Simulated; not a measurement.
# F6Rb2Co, r2SCAN +U: a self-consistent calculation at fixed positions

Program: an electronic-structure code (development build), plane waves with its own PAW datasets. The cell is strained, with displaced atoms. It was generated, and needn't be a real material.

## Input

Lengths are in Å, energies in eV and positions fractional. Keys for the starting density, mixing and convergence are left out.

```yaml
crystal:
  lattice:
    - [0.005511, 4.19865, 4.222807]
    - [4.182046, 0.010575, 4.217743]
    - [4.196664, 4.208205, -0.004044]
  atoms:
    - { symbol: F, position: [0.828026, 0.198841, 0.166614] }
    - { symbol: F, position: [0.183455, 0.807924, 0.178665] }
    - { symbol: F, position: [0.199684, 0.823095, 0.771157] }
    - { symbol: F, position: [0.801232, 0.175355, 0.808642] }
    - { symbol: F, position: [0.201281, 0.181067, 0.818186] }
    - { symbol: F, position: [0.814439, 0.812431, 0.197412] }
    - { symbol: Rb, position: [0.262751, 0.23738, 0.258573] }
    - { symbol: Rb, position: [0.727639, 0.776409, 0.76223] }
    - { symbol: Co, position: [0.987036, 0.008878, 0.012903] }
kpoints:
  mp_grid: { grid: [4, 4, 4], shift: [0.5, 0.5, 0.5] }
magnetization:
  spin_polarized: true
scf:
  occupations: { method: fermi_dirac }
hamiltonian:
  pseudopotentials: { kind: paw }
  xc: r2scan
  hubbard:
    projectors: all-electron-ortho-atomic
    sites:
      - { species: Co, l: d, u_eff: 4.66 }
      - { species: F, l: p, u_eff: 0.0 }
    v: [{ species: [Co, F], l: [d, p], v: 0.37, r_cut: 1.733 }]
basis:
  ecutwfc: 500
```

## Result

- Free energy: -16543.7392 eV per cell, -1838.1932 eV per atom (its zero depends on the PAW datasets)
- Energy extrapolated to zero smearing: -16543.7392 eV per cell
- Valence electrons: 77
- k-points at the start of the run: 32
- Spin: collinear
- Total spin moment of the cell: about 1.0 μB

Electrons near each atom are the smooth valence density's integral over a sphere (radii in Å: F 0.96, Rb 1.40, Co 1.39). The spheres may overlap, only waves up to 11 Å⁻¹ are summed, and the values aren't ionic charges. The spin moments are the program's own, from other spheres that don't overlap.

| Atom | Electrons | Spin moment, μB |
|---|---|---|
| F 1 | 7.15 | 0.06 |
| F 2 | 7.00 | 0.04 |
| F 3 | 6.78 | 0.00 |
| F 4 | 6.87 | 0.02 |
| F 5 | 6.90 | -0.01 |
| F 6 | 6.97 | -0.01 |
| Rb 7 | 7.46 | 0.00 |
| Rb 8 | 7.46 | 0.00 |
| Co 9 | 24.09 | 0.70 |

Long-wave Fourier components of the smooth valence density, as its integral over the cell times exp(-iG·r), in electrons:

| h k l | d, Å | Re | Im |
|---|---|---|---|
| 0 0 1 | 4.863 | 28.6 | -0.19 |
| 1 1 1 | 4.857 | 27.6 | -0.20 |
| 1 0 0 | 4.848 | 27.3 | 0.58 |
| 0 1 0 | 4.841 | 31.4 | -0.77 |
| 1 1 0 | 4.222 | 18.1 | 0.08 |
| 1 0 1 | 4.198 | 18.4 | -0.23 |
| 0 1 1 | 4.187 | 18.0 | -1.03 |
| 2 1 1 | 2.977 | 15.2 | -1.09 |
| 0 1 -1 | 2.977 | 15.8 | -3.02 |
| 1 0 -1 | 2.976 | 15.1 | 5.10 |
| 1 1 2 | 2.972 | 14.8 | -7.69 |
| 1 2 1 | 2.970 | 15.0 | 0.45 |
| 1 -1 0 | 2.957 | 15.5 | 1.66 |
| 1 1 -1 | 2.545 | 9.46 | 0.11 |

This state isn't known to be the ground state.
